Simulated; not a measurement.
# HgF6Sn, PBE: a self-consistent calculation at fixed positions

Program: an electronic-structure code (development build), plane waves with its own PAW datasets. The cell is a known structure type with other elements put in, at an estimated volume. It was generated, and needn't be a real material.

## Input

Lengths are in Å, energies in eV and positions fractional. Keys for the starting density, mixing and convergence are left out.

```yaml
crystal:
  lattice:
    - [5.42431, 0.0, 0.0]
    - [-2.712155, 4.697592, 0.0]
    - [-2.712155, 1.565864, 4.784052]
  atoms:
    - { symbol: Hg, position: [0.5, 0.5, 0.5] }
    - { symbol: F, position: [0.421, 0.981, 0.249] }
    - { symbol: F, position: [0.019, 0.191, 0.249] }
    - { symbol: F, position: [0.809, 0.579, 0.249] }
    - { symbol: F, position: [0.579, 0.019, 0.751] }
    - { symbol: F, position: [0.981, 0.809, 0.751] }
    - { symbol: F, position: [0.191, 0.421, 0.751] }
    - { symbol: Sn, position: [0.0, 0.0, 0.0] }
kpoints:
  mp_grid: { grid: [4, 4, 4], shift: [0.0, 0.0, 0.0] }
magnetization:
  spin_polarized: false
scf:
  occupations: { method: fermi_dirac }
  lower_state_search: "off"
hamiltonian:
  pseudopotentials: { kind: paw }
  xc: pbe
basis:
  ecutwfc: 420
```

## Result

- Free energy: -24687.0240 eV per cell, -3085.8780 eV per atom (its zero depends on the PAW datasets)
- Energy extrapolated to zero smearing: -24687.0240 eV per cell
- Valence electrons: 76
- k-points at the start of the run: 14
- Spin: not polarised

Electrons near each atom are the smooth valence density's integral over a sphere (radii in Å: Hg 1.40, F 0.96, Sn 1.40). The spheres may overlap, only waves up to 11 Å⁻¹ are summed, and the values aren't ionic charges.

| Atom | Electrons |
|---|---|
| Hg 1 | 18.14 |
| F 2 | 6.65 |
| F 3 | 6.65 |
| F 4 | 6.65 |
| F 5 | 6.65 |
| F 6 | 6.65 |
| F 7 | 6.65 |
| Sn 8 | 12.38 |

Long-wave Fourier components of the smooth valence density, as its integral over the cell times exp(-iG·r), in electrons:

| h k l | d, Å | Re | Im |
|---|---|---|---|
| 0 0 1 | 4.784 | -5.30 | 0.00 |
| 1 0 0 | 4.465 | 0.58 | 0.00 |
| 1 -1 -1 | 4.465 | 0.58 | 0.00 |
| 0 1 0 | 4.465 | 0.58 | 0.00 |
| 1 -1 0 | 3.930 | 20.2 | 0.00 |
| 0 1 1 | 3.930 | 20.2 | 0.00 |
| 1 0 -1 | 3.930 | 20.2 | 0.00 |
| 1 0 1 | 2.851 | 23.2 | 0.00 |
| 0 1 -1 | 2.851 | 23.2 | 0.00 |
| 1 -1 -2 | 2.851 | 23.2 | 0.00 |
| 1 1 0 | 2.712 | 5.13 | 0.00 |
| 1 -2 -1 | 2.712 | 5.13 | 0.00 |
| 2 -1 -1 | 2.712 | 5.13 | 0.00 |
| 1 -1 1 | 2.449 | -8.28 | 0.00 |

This state isn't known to be the ground state.
